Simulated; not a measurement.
# Tm2Cs2Se6Zn2, PBE: a self-consistent calculation at fixed positions

Program: an electronic-structure code (development build), plane waves with its own PAW datasets. The cell is strained, with displaced atoms. It was generated, and needn't be a real material.

## Input

Lengths are in Å, energies in eV and positions fractional. Keys for the starting density, mixing and convergence are left out.

```yaml
crystal:
  lattice:
    - [4.152983, 0.066998, 0.014542]
    - [1.947319, -7.756221, 0.019117]
    - [-0.038332, 0.016197, -11.179711]
  atoms:
    - { symbol: Tm, position: [0.973402, 0.012817, 0.01209] }
    - { symbol: Tm, position: [0.992358, 0.002955, 0.504639] }
    - { symbol: Cs, position: [0.721457, 0.515816, 0.753879] }
    - { symbol: Cs, position: [0.266622, 0.471437, 0.248972] }
    - { symbol: Se, position: [0.36922, 0.226975, 0.947833] }
    - { symbol: Se, position: [0.554767, 0.773375, 0.448817] }
    - { symbol: Se, position: [0.58792, 0.778762, 0.069909] }
    - { symbol: Se, position: [0.386463, 0.242132, 0.568866] }
    - { symbol: Se, position: [0.045319, 0.887445, 0.739751] }
    - { symbol: Se, position: [0.98392, 0.085679, 0.248207] }
    - { symbol: Zn, position: [0.424424, 0.087806, 0.738493] }
    - { symbol: Zn, position: [0.572858, 0.917891, 0.244041] }
kpoints:
  mp_grid: { grid: [5, 3, 2], shift: [0.0, 0.0, 0.0] }
magnetization:
  spin_polarized: false
scf:
  occupations: { method: fermi_dirac }
  lower_state_search: "off"
hamiltonian:
  pseudopotentials: { kind: paw }
  xc: pbe
basis:
  ecutwfc: 420
```

## Result

- Free energy: -76631.4798 eV per cell, -6385.9566 eV per atom (its zero depends on the PAW datasets)
- Energy extrapolated to zero smearing: -76631.0507 eV per cell
- Valence electrons: 184
- k-points at the start of the run: 16
- Spin: not polarised

Electrons near each atom are the smooth valence density's integral over a sphere (radii in Å: Tm 1.40, Cs 1.40, Se 1.40, Zn 1.40). The spheres may overlap, only waves up to 11 Å⁻¹ are summed, and the values aren't ionic charges.

| Atom | Electrons |
|---|---|
| Tm 1 | 20.88 |
| Tm 2 | 20.84 |
| Cs 3 | 6.69 |
| Cs 4 | 6.69 |
| Se 5 | 15.09 |
| Se 6 | 15.04 |
| Se 7 | 15.17 |
| Se 8 | 15.14 |
| Se 9 | 15.08 |
| Se 10 | 15.19 |
| Zn 11 | 11.38 |
| Zn 12 | 11.54 |

Long-wave Fourier components of the smooth valence density, as its integral over the cell times exp(-iG·r), in electrons:

| h k l | d, Å | Re | Im |
|---|---|---|---|
| 0 0 1 | 11.180 | -1.11 | -1.06 |
| 0 1 0 | 7.787 | 79.4 | -1.17 |
| 0 1 -1 | 6.399 | -13.1 | 1.00 |
| 0 1 1 | 6.380 | 14.1 | -6.04 |
| 0 0 2 | 5.590 | 19.0 | -13.1 |
| 0 1 -2 | 4.548 | 14.0 | 4.52 |
| 0 1 2 | 4.534 | 14.7 | -10.7 |
| 1 0 0 | 4.044 | 1.06 | -5.36 |
| 1 1 0 | 3.979 | 6.20 | -2.17 |
| 0 2 0 | 3.893 | 12.6 | 1.47 |
| 1 0 -1 | 3.810 | -13.8 | 3.56 |
| 1 0 1 | 3.796 | 16.6 | 3.60 |
| 1 1 -1 | 3.757 | 12.1 | 2.62 |
| 1 1 1 | 3.740 | -20.5 | -0.55 |

This state isn't known to be the ground state.
